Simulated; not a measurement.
# Br6TeCs2, a composed functional: a self-consistent calculation at fixed positions

Program: an electronic-structure code (development build), plane waves with its own PAW datasets. The cell is strained, with displaced atoms. It was generated, and needn't be a real material.

## Input

Lengths are in Å, energies in eV and positions fractional. Keys for the starting density, mixing and convergence are left out.

```yaml
crystal:
  lattice:
    - [0.001914, 5.349192, 5.348579]
    - [5.355939, -0.002214, 5.352707]
    - [5.351476, 5.348856, 0.00225]
  atoms:
    - { symbol: Br, position: [0.757941, 0.22708, 0.251849] }
    - { symbol: Br, position: [0.237282, 0.752848, 0.240102] }
    - { symbol: Br, position: [0.272813, 0.728007, 0.751979] }
    - { symbol: Br, position: [0.713923, 0.26597, 0.750033] }
    - { symbol: Br, position: [0.242822, 0.230719, 0.769378] }
    - { symbol: Br, position: [0.749198, 0.71637, 0.238213] }
    - { symbol: Te, position: [0.988689, 0.003116, 0.971341] }
    - { symbol: Cs, position: [0.233719, 0.259919, 0.257379] }
    - { symbol: Cs, position: [0.753849, 0.729189, 0.748761] }
kpoints:
  mp_grid: { grid: [3, 3, 3], shift: [0.0, 0.0, 0.0] }
magnetization:
  spin_polarized: false
scf:
  occupations: { method: fermi_dirac }
  lower_state_search: "off"
hamiltonian:
  pseudopotentials: { kind: paw }
  xc:
    exchange: { pbe: { weight: 1.0, kappa: 1.141, mu: 0.1324 } }
    correlation: { pbe: { weight: 1.0, beta: 0.0589 } }
basis:
  ecutwfc: 420
```

## Result

- Free energy: -34527.8922 eV per cell, -3836.4325 eV per atom (its zero depends on the PAW datasets)
- Energy extrapolated to zero smearing: -34527.8921 eV per cell
- Valence electrons: 76
- k-points at the start of the run: 14
- Spin: not polarised

Electrons near each atom are the smooth valence density's integral over a sphere (radii in Å: Br 1.40, Te 1.40, Cs 1.40). The spheres may overlap, only waves up to 11 Å⁻¹ are summed, and the values aren't ionic charges.

| Atom | Electrons |
|---|---|
| Br 1 | 6.05 |
| Br 2 | 6.04 |
| Br 3 | 6.06 |
| Br 4 | 6.05 |
| Br 5 | 6.07 |
| Br 6 | 6.03 |
| Te 7 | 13.86 |
| Cs 8 | 6.69 |
| Cs 9 | 6.69 |

Long-wave Fourier components of the smooth valence density, as the integral over the cell of the density times exp(-iG·r), in electrons:

| h k l | d, Å | Re | Im |
|---|---|---|---|
| 0 1 0 | 6.183 | 11.3 | -0.25 |
| 1 1 1 | 6.179 | 13.2 | 2.91 |
| 1 0 0 | 6.176 | 13.3 | 0.95 |
| 0 0 1 | 6.176 | 14.5 | 2.25 |
| 0 1 1 | 5.353 | 11.1 | 1.72 |
| 1 0 1 | 5.350 | 11.0 | -0.13 |
| 1 1 0 | 5.349 | 11.5 | -0.79 |
| 1 2 1 | 3.786 | 11.7 | -0.44 |
| 1 -1 0 | 3.785 | 11.6 | 0.12 |
| 0 1 -1 | 3.784 | 11.3 | -1.28 |
| 1 1 2 | 3.783 | 10.4 | 4.39 |
| 2 1 1 | 3.782 | 11.4 | -0.20 |
| 1 0 -1 | 3.782 | 11.4 | 0.59 |
| 0 2 1 | 3.229 | 9.26 | 1.11 |

This state isn't known to be the ground state.
